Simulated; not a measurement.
# NiMn3N, r2SCAN: a self-consistent calculation at fixed positions

Program: an electronic-structure code (development build), plane waves with its own PAW datasets. The cell is strained, with displaced atoms. It was generated, and needn't be a real material.

## Input

Lengths are in Å, energies in eV and positions fractional. Keys for the starting density, mixing and convergence are left out.

```yaml
crystal:
  lattice:
    - [3.888951, 0.024451, -0.046768]
    - [0.024451, 3.895187, 0.023143]
    - [-0.046768, 0.023143, 4.021404]
  atoms:
    - { symbol: Ni, position: [0.982914, 0.001534, 0.986363] }
    - { symbol: Mn, position: [0.032817, 0.480013, 0.477042] }
    - { symbol: Mn, position: [0.477827, 0.05993, 0.511367] }
    - { symbol: Mn, position: [0.502362, 0.523288, 0.991791] }
    - { symbol: "N", position: [0.487688, 0.481565, 0.489583] }
kpoints:
  mp_grid: { grid: [5, 5, 5], shift: [0.0, 0.0, 0.5] }
magnetization:
  spin_polarized: false
scf:
  occupations: { method: fermi_dirac }
  lower_state_search: "off"
hamiltonian:
  pseudopotentials: { kind: paw }
  xc: r2scan
basis:
  ecutwfc: 500
```

## Result

- Free energy: -17938.8486 eV per cell, -3587.7697 eV per atom (its zero depends on the PAW datasets)
- Energy extrapolated to zero smearing: -17938.7147 eV per cell
- Valence electrons: 68
- k-points at the start of the run: 63
- Spin: not polarised

Electrons near each atom are the smooth valence density's integral over a sphere (radii in Å: Ni 1.38, Mn 1.40, N 1.02). The spheres may overlap, only waves up to 11 Å⁻¹ are summed, and the values aren't ionic charges.

| Atom | Electrons |
|---|---|
| Ni 1 | 17.41 |
| Mn 2 | 15.05 |
| Mn 3 | 15.33 |
| Mn 4 | 14.67 |
| N 5 | 5.38 |

Long-wave Fourier components of the smooth valence density, as the integral over the cell of the density times exp(-iG·r), in electrons:

| h k l | d, Å | Re | Im |
|---|---|---|---|
| 0 0 1 | 4.020 | -0.58 | 0.80 |
| 0 1 0 | 3.895 | -1.20 | -4.79 |
| 1 0 0 | 3.888 | -0.81 | -2.63 |
| 1 0 -1 | 2.829 | 6.76 | 6.59 |
| 0 1 1 | 2.814 | 6.93 | 9.59 |
| 0 1 -1 | 2.781 | 6.89 | 3.72 |
| 1 1 0 | 2.769 | 6.36 | 3.50 |
| 1 0 1 | 2.762 | 6.00 | 3.91 |
| 1 -1 0 | 2.734 | 7.91 | 1.02 |
| 1 1 -1 | 2.290 | 33.9 | -5.32 |
| 1 -1 -1 | 2.288 | 32.0 | 2.13 |
| 1 1 1 | 2.272 | 33.6 | -1.55 |
| 1 -1 1 | 2.235 | 32.4 | 5.76 |
| 0 0 2 | 2.010 | 34.6 | 3.91 |

This state isn't known to be the ground state. Spin polarisation was switched off, and a magnetic state may lie much lower.
